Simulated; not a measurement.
# In2YbRh2, PBE: a self-consistent calculation at fixed positions

Program: an electronic-structure code (development build), plane waves with its own PAW datasets. The cell is a known structure type with other elements put in, then strained and with its atoms displaced. It was generated, and needn't be a real material.

## Input

Lengths are in Å, energies in eV and positions fractional. Keys for the starting density, mixing and convergence are left out.

```yaml
crystal:
  lattice:
    - [-0.005556, 4.310789, -0.016172]
    - [4.32124, -0.005556, 0.00968]
    - [2.145849, 2.172652, -5.239177]
  atoms:
    - { symbol: In, position: [0.374178, 0.380495, 0.24421] }
    - { symbol: In, position: [0.618672, 0.641949, 0.752062] }
    - { symbol: Yb, position: [0.010752, 5.3e-05, 0.992264] }
    - { symbol: Rh, position: [0.752391, 0.245409, 0.495292] }
    - { symbol: Rh, position: [0.250933, 0.754233, 0.482792] }
kpoints:
  mp_grid: { grid: [5, 5, 4], shift: [0.5, 0.0, 0.0] }
magnetization:
  spin_polarized: false
scf:
  occupations: { method: fermi_dirac }
  lower_state_search: "off"
hamiltonian:
  pseudopotentials: { kind: paw }
  xc: pbe
basis:
  ecutwfc: 420
```

## Result

- Free energy: -37797.5453 eV per cell, -7559.5091 eV per atom (its zero depends on the PAW datasets)
- Energy extrapolated to zero smearing: -37797.4609 eV per cell
- Valence electrons: 84
- k-points at the start of the run: 51
- Spin: not polarised

Electrons near each atom are the smooth valence density's integral over a sphere (radii in Å: In 1.40, Yb 1.40, Rh 1.40). The spheres may overlap, only waves up to 11 Å⁻¹ are summed, and the values aren't ionic charges.

| Atom | Electrons |
|---|---|
| In 1 | 12.03 |
| In 2 | 11.95 |
| Yb 3 | 21.96 |
| Rh 4 | 16.42 |
| Rh 5 | 16.42 |

Long-wave Fourier components of the smooth valence density, as its integral over the cell times exp(-iG·r), in electrons:

| h k l | d, Å | Re | Im |
|---|---|---|---|
| 0 0 1 | 5.236 | -7.84 | -0.99 |
| 0 1 0 | 4.001 | 6.95 | 0.90 |
| 1 0 1 | 3.997 | 4.45 | -0.89 |
| 0 1 1 | 3.988 | 5.23 | 1.76 |
| 1 0 0 | 3.976 | 5.54 | -1.58 |
| 1 -1 0 | 3.056 | 10.0 | 0.57 |
| 1 1 1 | 3.048 | 10.2 | -2.18 |
| 1 0 2 | 2.723 | 26.4 | 1.09 |
| 0 1 -1 | 2.721 | 23.9 | -1.47 |
| 0 1 2 | 2.709 | 23.1 | 0.94 |
| 1 0 -1 | 2.703 | 25.1 | -1.74 |
| 1 -1 1 | 2.649 | 33.8 | 0.76 |
| 1 1 2 | 2.637 | 34.8 | 2.86 |
| 1 1 0 | 2.632 | 33.8 | -1.18 |

This state isn't known to be the ground state.
